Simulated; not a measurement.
# K2Mg2F6, a composed functional: a self-consistent calculation at fixed positions

Program: an electronic-structure code (development build), plane waves with its own PAW datasets. The cell is strained, with displaced atoms. It was generated, and needn't be a real material.

## Input

Lengths are in Å, energies in eV and positions fractional. Keys for the starting density, mixing and convergence are left out.

```yaml
crystal:
  lattice:
    - [8.045519, 0.014184, 0.014159]
    - [0.007092, 4.031262, -0.011865]
    - [0.00708, -0.011865, 4.031983]
  atoms:
    - { symbol: K, position: [0.259171, 0.518465, 0.543584] }
    - { symbol: K, position: [0.736688, 0.484767, 0.495714] }
    - { symbol: Mg, position: [0.012705, 0.015119, 0.003751] }
    - { symbol: Mg, position: [0.511176, 0.060881, 0.998574] }
    - { symbol: F, position: [0.26119, 0.019315, 0.017239] }
    - { symbol: F, position: [0.741668, 0.029087, 0.983452] }
    - { symbol: F, position: [0.010714, 0.479393, 0.034987] }
    - { symbol: F, position: [0.503426, 0.505997, 0.999189] }
    - { symbol: F, position: [0.015584, 0.011597, 0.484057] }
    - { symbol: F, position: [0.485887, 0.022373, 0.539646] }
kpoints:
  mp_grid: { grid: [3, 5, 5], shift: [0.0, 0.5, 0.5] }
magnetization:
  spin_polarized: false
scf:
  occupations: { method: fermi_dirac }
  lower_state_search: "off"
hamiltonian:
  pseudopotentials: { kind: paw }
  xc: { exchange: { slater: 0.12, b88: 0.88 }, correlation: vwn5 }
basis:
  ecutwfc: 420
```

## Result

- Free energy: -11891.3867 eV per cell, -1189.1387 eV per atom (its zero depends on the PAW datasets)
- Energy extrapolated to zero smearing: -11891.3867 eV per cell
- Valence electrons: 80
- k-points at the start of the run: 38
- Spin: not polarised

Electrons near each atom are the smooth valence density's integral over a sphere (radii in Å: K 1.40, Mg 1.40, F 0.96). The spheres may overlap, only waves up to 11 Å⁻¹ are summed, and the values aren't ionic charges.

| Atom | Electrons |
|---|---|
| K 1 | 7.87 |
| K 2 | 7.86 |
| Mg 3 | 9.73 |
| Mg 4 | 10.34 |
| F 5 | 6.78 |
| F 6 | 6.78 |
| F 7 | 6.78 |
| F 8 | 6.80 |
| F 9 | 6.77 |
| F 10 | 6.79 |

Long-wave Fourier components of the smooth valence density, as its integral over the cell times exp(-iG·r), in electrons:

| h k l | d, Å | Re | Im |
|---|---|---|---|
| 1 0 0 | 8.045 | -2.02 | -1.75 |
| 0 0 1 | 4.032 | 15.9 | 0.98 |
| 0 1 0 | 4.031 | 15.0 | -7.41 |
| 2 0 0 | 4.023 | 15.4 | -3.69 |
| 1 0 1 | 3.610 | 0.16 | -3.21 |
| 1 1 0 | 3.609 | 2.25 | 0.61 |
| 1 0 -1 | 3.599 | -0.69 | 4.37 |
| 1 -1 0 | 3.599 | -0.90 | -2.63 |
| 0 1 -1 | 2.859 | 12.3 | -5.00 |
| 2 0 1 | 2.853 | 12.1 | -4.06 |
| 2 1 0 | 2.853 | 11.2 | -4.07 |
| 2 0 -1 | 2.843 | 13.1 | -0.86 |
| 2 -1 0 | 2.842 | 12.5 | 2.63 |
| 0 1 1 | 2.842 | 12.0 | -3.71 |

This state isn't known to be the ground state.
